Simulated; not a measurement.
# Zr2Ir4, r2SCAN +U: a self-consistent calculation at fixed positions

Program: an electronic-structure code (development build), plane waves with its own PAW datasets. The cell matches entry 1538981 of the Crystallography Open Database, at 0.977 times its volume per atom.

## Input

Lengths are in Å, energies in eV and positions fractional. Keys for the starting density, mixing and convergence are left out.

```yaml
crystal:
  lattice:
    - [0.0, 3.64498145, 3.64498145]
    - [3.64498145, 0.0, 3.64498145]
    - [3.64498145, 3.64498145, 0.0]
  atoms:
    - { symbol: Zr, position: [0.0, 0.0, 0.0] }
    - { symbol: Zr, position: [0.25, 0.25, 0.25] }
    - { symbol: Ir, position: [0.625, 0.625, 0.625], spin: 1.0 }
    - { symbol: Ir, position: [0.125, 0.625, 0.625], spin: 1.0 }
    - { symbol: Ir, position: [0.625, 0.625, 0.125], spin: 1.0 }
    - { symbol: Ir, position: [0.625, 0.125, 0.625], spin: 1.0 }
kpoints:
  mp_grid: { grid: [4, 4, 4], shift: [0.0, 0.0, 0.0] }
magnetization:
  spin_polarized: true
scf:
  occupations: { method: fermi_dirac }
hamiltonian:
  pseudopotentials: { kind: paw }
  xc: r2scan
  hubbard:
    projectors: all-electron-ortho-atomic
    sites: [{ species: Ir, l: d, u_eff: 2.87 }]
basis:
  ecutwfc: 500
```

## Result

- Free energy: -56180.1956 eV per cell, -9363.3659 eV per atom (its zero depends on the PAW datasets)
- Energy extrapolated to zero smearing: -56180.1083 eV per cell
- Valence electrons: 92
- k-points at the start of the run: 8
- Spin: collinear, with every site's spin moment under 0.01 μB

Electrons near each atom are the smooth valence density's integral over a sphere (radii in Å: Zr 1.40, Ir 1.40). The spheres may overlap, only waves up to 11 Å⁻¹ are summed, and the values aren't ionic charges.

| Atom | Electrons |
|---|---|
| Zr 1 | 9.97 |
| Zr 2 | 9.97 |
| Ir 3 | 16.47 |
| Ir 4 | 16.47 |
| Ir 5 | 16.47 |
| Ir 6 | 16.47 |

Long-wave Fourier components of the smooth valence density, as its integral over the cell times exp(-iG·r), in electrons:

| h k l | d, Å | Re | Im |
|---|---|---|---|
| 0 0 1 | 4.209 | -10.1 | 10.1 |
| 0 1 0 | 4.209 | -10.1 | 10.1 |
| 1 0 0 | 4.209 | -10.1 | 10.1 |
| 1 1 1 | 4.209 | -10.1 | -10.1 |
| 0 1 -1 | 2.577 | 9.45 | 0.00 |
| 1 0 -1 | 2.577 | 9.45 | 0.00 |
| 1 1 2 | 2.577 | 9.45 | 0.00 |
| 1 2 1 | 2.577 | 9.45 | 0.00 |
| 1 -1 0 | 2.577 | 9.45 | 0.00 |
| 2 1 1 | 2.577 | 9.45 | 0.00 |
| 1 1 -1 | 2.198 | 13.3 | -13.3 |
| 1 2 0 | 2.198 | 13.3 | 13.3 |
| 2 1 0 | 2.198 | 13.3 | 13.3 |
| 2 2 1 | 2.198 | 13.3 | -13.3 |

This state isn't known to be the ground state.
